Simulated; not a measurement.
# Sr4Zn2N4, r2SCAN: a self-consistent calculation at fixed positions

Program: an electronic-structure code (development build), plane waves with its own PAW datasets. The cell is strained, with displaced atoms. It was generated, and needn't be a real material.

## Input

Lengths are in Å, energies in eV and positions fractional. Keys for the starting density, mixing and convergence are left out.

```yaml
crystal:
  lattice:
    - [-1.966211, 1.920314, 6.476421]
    - [3.926293, 0.015492, -0.006447]
    - [0.030984, 7.847149, -0.040226]
  atoms:
    - { symbol: Sr, position: [0.666832, 0.286035, 0.354557] }
    - { symbol: Sr, position: [0.698411, 0.293591, 0.837968] }
    - { symbol: Sr, position: [0.303185, 0.675712, 0.172918] }
    - { symbol: Sr, position: [0.339499, 0.676095, 0.661921] }
    - { symbol: Zn, position: [0.993882, 0.044106, 0.009387] }
    - { symbol: Zn, position: [0.020719, 0.013443, 0.465699] }
    - { symbol: "N", position: [0.282969, 0.106335, 0.921829] }
    - { symbol: "N", position: [0.29455, 0.149093, 0.404538] }
    - { symbol: "N", position: [0.712916, 0.825581, 0.554748] }
    - { symbol: "N", position: [0.731702, 0.913915, 0.077773] }
kpoints:
  mp_grid: { grid: [3, 5, 3], shift: [0.0, 0.5, 0.0] }
magnetization:
  spin_polarized: false
scf:
  occupations: { method: fermi_dirac }
  lower_state_search: "off"
hamiltonian:
  pseudopotentials: { kind: paw }
  xc: r2scan
basis:
  ecutwfc: 500
```

## Result

- Free energy: -22417.0312 eV per cell, -2241.7031 eV per atom (its zero depends on the PAW datasets)
- Energy extrapolated to zero smearing: -22417.0306 eV per cell
- Valence electrons: 84
- k-points at the start of the run: 23
- Spin: not polarised

Electrons near each atom are the smooth valence density's integral over a sphere (radii in Å: Sr 1.40, Zn 1.40, N 1.02). The spheres may overlap, only waves up to 11 Å⁻¹ are summed, and the values aren't ionic charges.

| Atom | Electrons |
|---|---|
| Sr 1 | 8.15 |
| Sr 2 | 8.07 |
| Sr 3 | 8.08 |
| Sr 4 | 8.10 |
| Zn 5 | 12.20 |
| Zn 6 | 11.86 |
| N 7 | 4.71 |
| N 8 | 4.85 |
| N 9 | 4.73 |
| N 10 | 4.88 |

Long-wave Fourier components of the smooth valence density, as the integral over the cell of the density times exp(-iG·r), in electrons:

| h k l | d, Å | Re | Im |
|---|---|---|---|
| 0 0 1 | 7.532 | -0.98 | -3.96 |
| 1 0 0 | 6.483 | 3.97 | -0.66 |
| 1 0 1 | 5.780 | 1.38 | -2.03 |
| 1 0 -1 | 4.347 | 4.29 | 3.67 |
| 0 0 2 | 3.766 | 17.2 | 4.90 |
| 1 -1 0 | 3.761 | 11.4 | 3.86 |
| 0 1 0 | 3.754 | 21.4 | -4.34 |
| 1 0 2 | 3.744 | 14.8 | 4.43 |
| 0 1 1 | 3.487 | 1.30 | -6.07 |
| 1 -1 1 | 3.468 | -2.34 | 1.05 |
| 2 0 1 | 3.337 | -3.22 | 2.29 |
| 1 -1 -1 | 3.271 | -2.21 | 5.71 |
| 0 1 -1 | 3.246 | 2.76 | 0.86 |
| 2 0 0 | 3.241 | -9.93 | -0.32 |

This state isn't known to be the ground state.
